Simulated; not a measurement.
# Ge3Mn9, PBE: a self-consistent calculation at fixed positions

Program: an electronic-structure code (development build), plane waves with its own PAW datasets. The cell is a slab in vacuum. It was generated, and needn't be a real material.

## Input

Lengths are in Å, energies in eV and positions fractional. Keys for the starting density, mixing and convergence are left out.

```yaml
crystal:
  lattice:
    - [3.72261, 0.0, 0.0]
    - [0.454593, 5.289394, 0.0]
    - [0.0, 0.0, 18.519281]
  atoms:
    - { symbol: Ge, position: [0.990002, 0.11548, 0.034549] }
    - { symbol: Ge, position: [0.965582, 0.603783, 0.174741] }
    - { symbol: Ge, position: [0.958935, 0.085622, 0.317856] }
    - { symbol: Mn, position: [0.486623, 0.856086, 0.1069] }
    - { symbol: Mn, position: [0.474249, 0.331179, 0.246269] }
    - { symbol: Mn, position: [0.45933, 0.814592, 0.389737] }
    - { symbol: Mn, position: [0.996101, 0.620225, 0.035692] }
    - { symbol: Mn, position: [0.97488, 0.098359, 0.177926] }
    - { symbol: Mn, position: [0.961428, 0.59074, 0.318935] }
    - { symbol: Mn, position: [0.498822, 0.359498, 0.106529] }
    - { symbol: Mn, position: [0.472515, 0.83924, 0.246657] }
    - { symbol: Mn, position: [0.454385, 0.313186, 0.388897] }
kpoints:
  mp_grid: { grid: [5, 4, 1], shift: [0.5, 0.0, 0.0] }
magnetization:
  spin_polarized: false
scf:
  occupations: { method: fermi_dirac }
  lower_state_search: "off"
hamiltonian:
  pseudopotentials: { kind: paw }
  xc: pbe
basis:
  ecutwfc: 420
```

## Result

- Free energy: -47965.6681 eV per cell, -3997.1390 eV per atom (its zero depends on the PAW datasets)
- Energy extrapolated to zero smearing: -47965.1723 eV per cell
- Valence electrons: 177
- k-points at the start of the run: 11
- Spin: not polarised

Electrons near each atom are the smooth valence density's integral over a sphere (radii in Å: Ge 1.40, Mn 1.40). The spheres may overlap, only waves up to 11 Å⁻¹ are summed, and the values aren't ionic charges.

| Atom | Electrons |
|---|---|
| Ge 1 | 12.95 |
| Ge 2 | 13.32 |
| Ge 3 | 13.25 |
| Mn 4 | 14.69 |
| Mn 5 | 14.73 |
| Mn 6 | 14.29 |
| Mn 7 | 14.33 |
| Mn 8 | 14.79 |
| Mn 9 | 14.62 |
| Mn 10 | 14.69 |
| Mn 11 | 14.77 |
| Mn 12 | 14.30 |

Long-wave Fourier components of the smooth valence density, as the integral over the cell of the density times exp(-iG·r), in electrons:

| h k l | d, Å | Re | Im |
|---|---|---|---|
| 0 0 1 | 18.519 | 29.9 | -125 |
| 0 0 2 | 9.260 | -26.8 | -14.0 |
| 0 0 3 | 6.173 | 20.1 | -25.2 |
| 0 1 0 | 5.289 | 0.46 | 1.31 |
| 0 1 1 | 5.086 | 0.47 | -0.27 |
| 0 1 -1 | 5.086 | -0.48 | 1.33 |
| 0 0 4 | 4.630 | -16.2 | -19.8 |
| 0 1 2 | 4.593 | -1.58 | 0.51 |
| 0 1 -2 | 4.593 | -1.50 | 1.61 |
| 0 1 3 | 4.017 | -0.14 | 3.22 |
| 0 1 -3 | 4.017 | -3.25 | -0.56 |
| 1 0 0 | 3.709 | -2.64 | -0.49 |
| 0 0 5 | 3.704 | 9.52 | -3.08 |
| 1 0 1 | 3.637 | 21.1 | 11.7 |

This state isn't known to be the ground state. Spin polarisation was switched off, and a magnetic state may lie much lower.
